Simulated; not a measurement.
# Pd4Sb8, PBE: a self-consistent calculation at fixed positions

Program: an electronic-structure code (development build), plane waves with its own PAW datasets. The cell is strained, with displaced atoms. It was generated, and needn't be a real material.

## Input

Lengths are in Å, energies in eV and positions fractional. Keys for the starting density, mixing and convergence are left out.

```yaml
crystal:
  lattice:
    - [6.458702, 0.002536, 0.00364]
    - [0.002536, 6.470269, 0.012472]
    - [0.00364, 0.012472, 6.462675]
  atoms:
    - { symbol: Pd, position: [0.998757, 0.013786, 0.985497] }
    - { symbol: Pd, position: [0.500977, 0.997855, 0.481656] }
    - { symbol: Pd, position: [0.481571, 0.472661, 0.011711] }
    - { symbol: Pd, position: [0.998248, 0.469918, 0.502771] }
    - { symbol: Sb, position: [0.35511, 0.402048, 0.370399] }
    - { symbol: Sb, position: [0.119676, 0.613906, 0.86274] }
    - { symbol: Sb, position: [0.919927, 0.118594, 0.606409] }
    - { symbol: Sb, position: [0.588302, 0.887868, 0.130295] }
    - { symbol: Sb, position: [0.655967, 0.638768, 0.618496] }
    - { symbol: Sb, position: [0.851187, 0.340553, 0.097136] }
    - { symbol: Sb, position: [0.137222, 0.837749, 0.372862] }
    - { symbol: Sb, position: [0.380399, 0.089018, 0.908419] }
kpoints:
  mp_grid: { grid: [3, 3, 3], shift: [0.5, 0.0, 0.5] }
magnetization:
  spin_polarized: false
scf:
  occupations: { method: gaussian, width: 0.2256 }
  lower_state_search: "off"
hamiltonian:
  pseudopotentials: { kind: paw }
  xc: pbe
basis:
  ecutwfc: 420
```

## Result

- Free energy: -79767.7233 eV per cell, -6647.3103 eV per atom (its zero depends on the PAW datasets)
- Energy extrapolated to zero smearing: -79767.6653 eV per cell
- Valence electrons: 192
- k-points at the start of the run: 14
- Spin: not polarised

Electrons near each atom are the smooth valence density's integral over a sphere (radii in Å: Pd 1.40, Sb 1.40). The spheres may overlap, only waves up to 11 Å⁻¹ are summed, and the values aren't ionic charges.

| Atom | Electrons |
|---|---|
| Pd 1 | 17.55 |
| Pd 2 | 17.44 |
| Pd 3 | 17.50 |
| Pd 4 | 17.72 |
| Sb 5 | 13.20 |
| Sb 6 | 13.11 |
| Sb 7 | 13.23 |
| Sb 8 | 13.41 |
| Sb 9 | 13.09 |
| Sb 10 | 13.20 |
| Sb 11 | 13.16 |
| Sb 12 | 13.38 |

Long-wave Fourier components of the smooth valence density, as its integral over the cell times exp(-iG·r), in electrons:

| h k l | d, Å | Re | Im |
|---|---|---|---|
| 0 1 0 | 6.470 | 1.97 | -3.21 |
| 0 0 1 | 6.463 | 1.17 | -3.21 |
| 1 0 0 | 6.459 | 1.37 | -5.00 |
| 0 1 1 | 4.581 | 3.01 | -7.88 |
| 1 1 0 | 4.573 | -0.27 | -3.78 |
| 1 0 1 | 4.571 | -9.15 | 10.2 |
| 1 -1 0 | 4.569 | -6.74 | 6.55 |
| 1 0 -1 | 4.566 | -3.33 | -12.0 |
| 0 1 -1 | 4.564 | 5.92 | -5.97 |
| 1 1 1 | 3.739 | 30.3 | -0.17 |
| 1 -1 -1 | 3.734 | 16.6 | -9.62 |
| 1 -1 1 | 3.728 | 21.3 | -0.51 |
| 1 1 -1 | 3.727 | 22.3 | 5.41 |
| 0 2 0 | 3.235 | 48.5 | 5.62 |

This state isn't known to be the ground state.
